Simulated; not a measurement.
# Cs2Ag6Se4, PBE: a self-consistent calculation at fixed positions

Program: an electronic-structure code (development build), plane waves with its own PAW datasets. The cell is strained, with displaced atoms. It was generated, and needn't be a real material.

## Input

Lengths are in Å, energies in eV and positions fractional. Keys for the starting density, mixing and convergence are left out.

```yaml
crystal:
  lattice:
    - [0.002013, 4.501015, 0.000461]
    - [8.478943, -2.246714, -0.003501]
    - [3.546201, 0.000714, -8.502318]
  atoms:
    - { symbol: Cs, position: [0.122585, 0.272964, 0.951501] }
    - { symbol: Cs, position: [0.845617, 0.729186, 0.047709] }
    - { symbol: Ag, position: [0.596427, 0.189593, 0.35329] }
    - { symbol: Ag, position: [0.404176, 0.819004, 0.619627] }
    - { symbol: Se, position: [0.512513, 0.038983, 0.773667] }
    - { symbol: Se, position: [0.495318, 0.96687, 0.221889] }
    - { symbol: Ag, position: [0.045848, 0.11375, 0.605861] }
    - { symbol: Ag, position: [0.966063, 0.885679, 0.391782] }
    - { symbol: Se, position: [0.2026, 0.386579, 0.323778] }
    - { symbol: Se, position: [0.801005, 0.617809, 0.679992] }
    - { symbol: Ag, position: [0.657116, 0.367831, 0.562682] }
    - { symbol: Ag, position: [0.336062, 0.628382, 0.437502] }
kpoints:
  mp_grid: { grid: [4, 3, 2], shift: [0.5, 0.0, 0.0] }
magnetization:
  spin_polarized: false
scf:
  occupations: { method: fermi_dirac }
  lower_state_search: "off"
hamiltonian:
  pseudopotentials: { kind: paw }
  xc: pbe
basis:
  ecutwfc: 420
```

## Result

- Free energy: -78766.3387 eV per cell, -6563.8616 eV per atom (its zero depends on the PAW datasets)
- Energy extrapolated to zero smearing: -78766.3359 eV per cell
- Valence electrons: 196
- k-points at the start of the run: 12
- Spin: not polarised

Electrons near each atom are the smooth valence density's integral over a sphere (radii in Å: Cs 1.40, Ag 1.40, Se 1.40). The spheres may overlap, only waves up to 11 Å⁻¹ are summed, and the values aren't ionic charges.

| Atom | Electrons |
|---|---|
| Cs 1 | 6.70 |
| Cs 2 | 6.70 |
| Ag 3 | 18.01 |
| Ag 4 | 18.00 |
| Se 5 | 14.99 |
| Se 6 | 15.01 |
| Ag 7 | 18.02 |
| Ag 8 | 18.02 |
| Se 9 | 14.96 |
| Se 10 | 14.93 |
| Ag 11 | 17.99 |
| Ag 12 | 18.01 |

Long-wave Fourier components of the smooth valence density, as the integral over the cell of the density times exp(-iG·r), in electrons:

| h k l | d, Å | Re | Im |
|---|---|---|---|
| 0 0 1 | 8.501 | -78.9 | -1.95 |
| 0 1 0 | 7.825 | 21.4 | -0.84 |
| 0 1 1 | 7.335 | -1.91 | -1.48 |
| 0 1 -1 | 4.894 | 11.3 | -1.14 |
| 0 1 2 | 4.540 | -10.7 | 2.12 |
| 1 0 0 | 4.327 | -23.7 | -0.21 |
| 1 -1 0 | 4.325 | -14.9 | -0.90 |
| 0 0 2 | 4.250 | -7.48 | -0.73 |
| 0 2 1 | 4.226 | 30.3 | -1.22 |
| 1 0 1 | 4.033 | -6.88 | 4.52 |
| 1 -1 -1 | 4.032 | -13.7 | -0.53 |
| 0 2 0 | 3.913 | -1.24 | 0.26 |
| 1 0 -1 | 3.700 | 19.4 | 1.81 |
| 1 -1 1 | 3.698 | 13.8 | 1.83 |

This state isn't known to be the ground state.
